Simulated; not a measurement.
# O7Cd3Cu2, a composed functional: a self-consistent calculation at fixed positions

Program: an electronic-structure code (development build), plane waves with its own PAW datasets. The cell is a slab in vacuum. It was generated, and needn't be a real material.

## Input

Lengths are in Å, energies in eV and positions fractional. Keys for the starting density, mixing and convergence are left out.

```yaml
crystal:
  lattice:
    - [5.202358, 0.0, 0.0]
    - [0.410293, -9.191922, 0.0]
    - [0.0, 0.0, 19.08393731]
  atoms:
    - { symbol: O, position: [0.734879, 0.676272, 0.55459925] }
    - { symbol: O, position: [0.764532, 0.375593, 0.44540075] }
    - { symbol: Cd, position: [0.22175, 0.377648, 0.46215516] }
    - { symbol: Cd, position: [0.236081, 0.699276, 0.55149336] }
    - { symbol: Cd, position: [0.279993, 0.032636, 0.501803] }
    - { symbol: O, position: [0.992985, 0.823875, 0.4597741] }
    - { symbol: O, position: [0.501247, 0.837989, 0.46133809] }
    - { symbol: O, position: [0.467087, 0.236116, 0.54242834] }
    - { symbol: O, position: [0.983382, 0.251069, 0.54167817] }
    - { symbol: O, position: [0.76858, 0.036536, 0.50246874] }
    - { symbol: Cu, position: [0.746197, 0.84761, 0.52124372] }
    - { symbol: Cu, position: [0.754487, 0.20949, 0.47831007] }
kpoints:
  mp_grid: { grid: [4, 2, 1], shift: [0.0, 0.5, 0.0] }
magnetization:
  spin_polarized: false
scf:
  occupations: { method: cold, width: 0.0148 }
  lower_state_search: "off"
hamiltonian:
  pseudopotentials: { kind: paw }
  xc: { exchange: rpbe, correlation: lyp }
efield:
  axis: 3
  dipole_correction: true
basis:
  ecutwfc: 420
```

## Result

- Free energy: -42010.1202 eV per cell, -3500.8434 eV per atom (its zero depends on the PAW datasets)
- Energy extrapolated to zero smearing: -42010.1204 eV per cell
- Valence electrons: 140
- k-points at the start of the run: 4
- Spin: not polarised

Electrons near each atom are the smooth valence density's integral over a sphere (radii in Å: O 0.95, Cd 1.40, Cu 1.40). The spheres may overlap, only waves up to 11 Å⁻¹ are summed, and the values aren't ionic charges.

| Atom | Electrons |
|---|---|
| O 1 | 5.52 |
| O 2 | 5.58 |
| Cd 3 | 18.49 |
| Cd 4 | 18.44 |
| Cd 5 | 18.58 |
| O 6 | 5.48 |
| O 7 | 5.54 |
| O 8 | 5.44 |
| O 9 | 5.49 |
| O 10 | 5.78 |
| Cu 11 | 20.71 |
| Cu 12 | 20.81 |

Long-wave Fourier components of the smooth valence density, as its integral over the cell times exp(-iG·r), in electrons:

| h k l | d, Å | Re | Im |
|---|---|---|---|
| 0 0 1 | 19.084 | -135 | 2.07 |
| 0 0 2 | 9.542 | 122 | -3.60 |
| 0 1 0 | 9.192 | 19.1 | -3.49 |
| 0 1 1 | 8.281 | -30.0 | 5.51 |
| 0 1 -1 | 8.281 | -9.42 | 2.40 |
| 0 1 2 | 6.620 | 40.6 | -8.26 |
| 0 1 -2 | 6.620 | 2.13 | -2.16 |
| 0 0 3 | 6.361 | -102 | 4.22 |
| 0 1 3 | 5.231 | -49.5 | 11.4 |
| 0 1 -3 | 5.231 | 2.19 | 2.50 |
| 1 0 0 | 5.197 | 2.08 | 0.03 |
| 1 0 1 | 5.015 | -0.11 | -1.26 |
| 1 0 -1 | 5.015 | -3.69 | 0.33 |
| 0 0 4 | 4.771 | 78.1 | -3.78 |

This state isn't known to be the ground state.
